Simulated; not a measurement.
# Ba2Li2F2, PBE: a self-consistent calculation at fixed positions

Program: an electronic-structure code (development build), plane waves with its own PAW datasets. The cell is a known structure type with other elements put in, then strained and with its atoms displaced. It was generated, and needn't be a real material.

## Input

Lengths are in Å, energies in eV and positions fractional. Keys for the starting density, mixing and convergence are left out.

```yaml
crystal:
  lattice:
    - [4.093333, 0.019129, -0.029917]
    - [0.019129, 4.149422, -0.063592]
    - [-0.049381, -0.104967, 6.739545]
  atoms:
    - { symbol: Ba, position: [0.267943, 0.207265, 0.170722] }
    - { symbol: Ba, position: [0.719228, 0.75691, 0.787318] }
    - { symbol: Li, position: [0.183269, 0.204175, 0.651461] }
    - { symbol: Li, position: [0.792201, 0.694333, 0.364129] }
    - { symbol: F, position: [0.774391, 0.270466, 0.988685] }
    - { symbol: F, position: [0.270851, 0.771942, 0.014194] }
kpoints:
  mp_grid: { grid: [5, 4, 3], shift: [0.5, 0.5, 0.0] }
magnetization:
  spin_polarized: false
scf:
  occupations: { method: fermi_dirac }
  lower_state_search: "off"
hamiltonian:
  pseudopotentials: { kind: paw }
  xc: pbe
basis:
  ecutwfc: 420
```

## Result

- Free energy: -13926.3168 eV per cell, -2321.0528 eV per atom (its zero depends on the PAW datasets)
- Energy extrapolated to zero smearing: -13926.2567 eV per cell
- Valence electrons: 40
- k-points at the start of the run: 30
- Spin: not polarised

Electrons near each atom are the smooth valence density's integral over a sphere (radii in Å: Ba 1.40, Li 1.40, F 0.96). The spheres may overlap, only waves up to 11 Å⁻¹ are summed, and the values aren't ionic charges.

| Atom | Electrons |
|---|---|
| Ba 1 | 7.70 |
| Ba 2 | 7.54 |
| Li 3 | 2.68 |
| Li 4 | 2.61 |
| F 5 | 6.77 |
| F 6 | 6.82 |

Long-wave Fourier components of the smooth valence density, as its integral over the cell times exp(-iG·r), in electrons:

| h k l | d, Å | Re | Im |
|---|---|---|---|
| 0 0 1 | 6.737 | 15.4 | 0.78 |
| 0 1 0 | 4.148 | 1.64 | -0.01 |
| 1 0 0 | 4.093 | -0.07 | -0.12 |
| 0 1 -1 | 3.582 | 5.23 | -1.13 |
| 1 0 -1 | 3.521 | 5.02 | -1.33 |
| 0 1 1 | 3.484 | -3.43 | -1.26 |
| 1 0 1 | 3.476 | -7.19 | -1.30 |
| 0 0 2 | 3.368 | 4.81 | -1.65 |
| 1 1 0 | 2.926 | 0.88 | -5.13 |
| 1 -1 0 | 2.900 | -1.51 | -1.07 |
| 1 1 -1 | 2.716 | 8.91 | -2.25 |
| 1 -1 1 | 2.675 | -12.6 | 1.02 |
| 0 1 -2 | 2.655 | 4.43 | 1.04 |
| 1 1 1 | 2.653 | 10.4 | -2.53 |

This state isn't known to be the ground state.
